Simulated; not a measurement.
# Li4Ge2Zr, PBEsol with spin-orbit coupling: a self-consistent calculation at fixed positions

Program: an electronic-structure code (development build), plane waves with its own PAW datasets. The cell is strained, with displaced atoms. It was generated, and needn't be a real material.

## Input

Lengths are in Å, energies in eV and positions fractional. Keys for the starting density, mixing and convergence are left out.

```yaml
crystal:
  lattice:
    - [4.660645, 0.04953, -0.05402]
    - [-2.287428, 3.996656, -0.047035]
    - [-2.385371, 1.20595, 6.100968]
  atoms:
    - { symbol: Li, position: [0.803241, 0.215262, 0.363197] }
    - { symbol: Li, position: [0.218438, 0.784744, 0.661223] }
    - { symbol: Li, position: [0.951078, 0.06869, 0.791357] }
    - { symbol: Li, position: [0.083252, 0.939164, 0.229684] }
    - { symbol: Ge, position: [0.640449, 0.393318, 0.89389] }
    - { symbol: Ge, position: [0.378225, 0.658455, 0.082492] }
    - { symbol: Zr, position: [0.510458, 0.482943, 0.509488] }
kpoints:
  mp_grid: { grid: [5, 5, 3], shift: [0.0, 0.5, 0.5] }
magnetization:
  noncollinear: true
  spin_orbit: true
scf:
  occupations: { method: gaussian, width: 0.0625 }
hamiltonian:
  pseudopotentials: { kind: paw_fr }
  xc: pbesol
basis:
  ecutwfc: 420
```

## Result

- Free energy: -13447.6823 eV per cell, -1921.0975 eV per atom (its zero depends on the PAW datasets)
- Energy extrapolated to zero smearing: -13447.6763 eV per cell
- Valence electrons: 52
- k-points at the start of the run: 38
- Spin: spinor wavefunctions, with every site's spin moment under 0.01 μB

Electrons near each atom are the smooth valence density's integral over a sphere (radii in Å: Li 1.40, Ge 1.40, Zr 1.40). The spheres may overlap, only waves up to 11 Å⁻¹ are summed, and the values aren't ionic charges.

| Atom | Electrons |
|---|---|
| Li 1 | 2.85 |
| Li 2 | 2.96 |
| Li 3 | 2.80 |
| Li 4 | 2.74 |
| Ge 5 | 13.04 |
| Ge 6 | 12.87 |
| Zr 7 | 10.23 |

Long-wave Fourier components of the smooth valence density, as its integral over the cell times exp(-iG·r), in electrons:

| h k l | d, Å | Re | Im |
|---|---|---|---|
| 0 0 1 | 6.094 | 8.80 | 2.34 |
| 0 1 0 | 3.955 | -17.5 | 1.52 |
| 1 0 0 | 3.939 | -17.7 | 0.88 |
| 1 -1 -1 | 3.904 | -17.2 | 0.39 |
| 1 0 -1 | 3.769 | 2.54 | 0.27 |
| 1 -1 0 | 3.659 | 4.42 | -1.41 |
| 0 1 1 | 3.631 | 2.60 | 0.67 |
| 0 1 -1 | 3.074 | -11.0 | 5.64 |
| 0 0 2 | 3.047 | 8.37 | 1.00 |
| 1 -1 -2 | 3.010 | -11.4 | 0.69 |
| 1 0 1 | 2.983 | -11.6 | -1.22 |
| 1 0 -2 | 2.772 | 2.85 | -1.72 |
| 1 -1 1 | 2.696 | 4.69 | 2.60 |
| 0 1 2 | 2.657 | 3.28 | -0.08 |

This state isn't known to be the ground state.
